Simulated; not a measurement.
# Lu2Si2O7, PBE: a self-consistent calculation at fixed positions

Program: an electronic-structure code (development build), plane waves with its own PAW datasets. The cell is disordered. It was generated, and needn't be a real material.

## Input

Lengths are in Å, energies in eV and positions fractional. Keys for the starting density, mixing and convergence are left out.

```yaml
crystal:
  lattice:
    - [4.677038, 0.283833, -0.654821]
    - [-0.589965, 5.629004, -0.35143]
    - [0.551964, 0.749749, 5.453815]
  atoms:
    - { symbol: Lu, position: [0.331797, 0.053955, 0.905796] }
    - { symbol: Lu, position: [0.870788, 0.789713, 0.323425] }
    - { symbol: Si, position: [0.377021, 0.641194, 0.615579] }
    - { symbol: Si, position: [0.049345, 0.322078, 0.510096] }
    - { symbol: O, position: [0.832622, 0.220908, 0.07686] }
    - { symbol: O, position: [0.820752, 0.85949, 0.840511] }
    - { symbol: O, position: [0.057155, 0.47402, 0.909549] }
    - { symbol: O, position: [0.646928, 0.193752, 0.398701] }
    - { symbol: O, position: [0.363012, 0.35029, 0.248464] }
    - { symbol: O, position: [0.678587, 0.376034, 0.702774] }
    - { symbol: O, position: [0.35981, 0.659487, 0.17076] }
kpoints:
  mp_grid: { grid: [4, 3, 3], shift: [0.5, 0.0, 0.0] }
magnetization:
  spin_polarized: false
scf:
  occupations: { method: fermi_dirac }
  lower_state_search: "off"
hamiltonian:
  pseudopotentials: { kind: paw }
  xc: pbe
basis:
  ecutwfc: 420
```

## Result

- Free energy: -34694.4050 eV per cell, -3154.0368 eV per atom (its zero depends on the PAW datasets)
- Energy extrapolated to zero smearing: -34694.2953 eV per cell
- Valence electrons: 100
- k-points at the start of the run: 18
- Spin: not polarised

Electrons near each atom are the smooth valence density's integral over a sphere (radii in Å: Lu 1.40, Si 1.40, O 0.95). The spheres may overlap, only waves up to 11 Å⁻¹ are summed, and the values aren't ionic charges.

| Atom | Electrons |
|---|---|
| Lu 1 | 22.61 |
| Lu 2 | 22.62 |
| Si 3 | 3.07 |
| Si 4 | 3.33 |
| O 5 | 5.34 |
| O 6 | 5.42 |
| O 7 | 5.32 |
| O 8 | 5.40 |
| O 9 | 5.41 |
| O 10 | 5.44 |
| O 11 | 5.44 |

Long-wave Fourier components of the smooth valence density, as the integral over the cell of the density times exp(-iG·r), in electrons:

| h k l | d, Å | Re | Im |
|---|---|---|---|
| 0 1 0 | 5.656 | 14.0 | 2.77 |
| 0 0 1 | 5.520 | 13.0 | -8.45 |
| 1 0 0 | 4.726 | 2.30 | 3.17 |
| 0 1 1 | 4.079 | 26.6 | -3.71 |
| 0 1 -1 | 3.833 | -3.45 | -15.0 |
| 1 -1 0 | 3.687 | 6.81 | -19.7 |
| 1 0 -1 | 3.640 | -18.0 | -11.1 |
| 1 1 0 | 3.570 | -15.1 | 12.6 |
| 1 0 1 | 3.542 | 6.69 | -28.1 |
| 1 -1 -1 | 3.158 | -16.9 | 11.2 |
| 1 1 1 | 3.023 | 13.6 | -20.8 |
| 1 -1 1 | 2.982 | -2.32 | -16.8 |
| 1 1 -1 | 2.973 | -30.5 | -11.5 |
| 0 2 0 | 2.828 | -9.29 | 2.97 |

This state isn't known to be the ground state.
